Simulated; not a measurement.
# NBaAg2Se4, ωPBEh: a self-consistent calculation at fixed positions

Program: an electronic-structure code (development build), plane waves with its own PAW datasets. The cell is a known structure type with other elements put in, at an estimated volume. It was generated, and needn't be a real material.

## Input

Lengths are in Å, energies in eV and positions fractional. Keys for the starting density, mixing and convergence are left out.

```yaml
crystal:
  lattice:
    - [-3.481416, 3.582534, 4.070859]
    - [3.481416, -3.582534, 4.070859]
    - [3.481416, 3.582534, -4.070859]
  atoms:
    - { symbol: "N", position: [0.5, 0.5, 0.0] }
    - { symbol: Ba, position: [0.0, 0.0, 0.0] }
    - { symbol: Ag, position: [0.7092, 0.2092, 0.5] }
    - { symbol: Ag, position: [0.2908, 0.7908, 0.5] }
    - { symbol: Se, position: [0.85125, 0.85325, 0.384] }
    - { symbol: Se, position: [0.46925, 0.46725, 0.616] }
    - { symbol: Se, position: [0.14875, 0.53275, 0.002] }
    - { symbol: Se, position: [0.53075, 0.14675, 0.998] }
kpoints:
  mp_grid: { grid: [2, 2, 2], shift: [0, 0, 0] }
magnetization:
  spin_polarized: false
scf:
  occupations: { method: methfessel_paxton, width: 0.1312 }
hamiltonian:
  pseudopotentials: { kind: paw }
  xc: wpbeh
basis:
  ecutwfc: 420
```

## Result

The hybrid ran on the mesh above. Its free energy and density were then corrected to a 4×4×4 mesh, by adding the change that a PBE run showed between the two meshes.

- Free energy: -43397.6688 eV per cell, -5424.7086 eV per atom (its zero depends on the PAW datasets)
- Valence electrons: 117
- k-points at the start of the run: 5
- Spin: not polarised

Electrons near each atom are the smooth valence density's integral over a sphere (radii in Å: N 1.02, Ba 1.40, Ag 1.40, Se 1.40). The spheres may overlap, only waves up to 11 Å⁻¹ are summed, and the values aren't ionic charges.

| Atom | Electrons |
|---|---|
| N 1 | 4.32 |
| Ba 2 | 7.32 |
| Ag 3 | 18.03 |
| Ag 4 | 18.03 |
| Se 5 | 14.89 |
| Se 6 | 14.89 |
| Se 7 | 14.89 |
| Se 8 | 14.89 |

Long-wave Fourier components of the smooth valence density, as its integral over the cell times exp(-iG·r), in electrons:

| h k l | d, Å | Re | Im |
|---|---|---|---|
| 0 1 -1 | 5.379 | -16.8 | 0.00 |
| 1 0 0 | 5.379 | -16.8 | 0.00 |
| 1 0 -1 | 5.292 | 0.27 | 0.00 |
| 0 1 0 | 5.292 | 0.27 | 0.00 |
| 1 -1 0 | 4.993 | -14.8 | 0.00 |
| 0 0 1 | 4.993 | -14.8 | 0.00 |
| 1 1 -1 | 4.071 | -38.8 | 0.00 |
| 1 -1 1 | 3.583 | 0.84 | 0.00 |
| 1 -1 -1 | 3.481 | -0.10 | 0.00 |
| 2 0 -1 | 3.155 | 27.3 | -35.3 |
| 0 2 -1 | 3.155 | 27.3 | -35.3 |
| 1 1 0 | 3.155 | 27.3 | 35.3 |
| 1 1 -2 | 3.155 | 27.3 | 35.3 |
| 0 1 -2 | 2.967 | 12.5 | -23.1 |

This state isn't known to be the ground state.
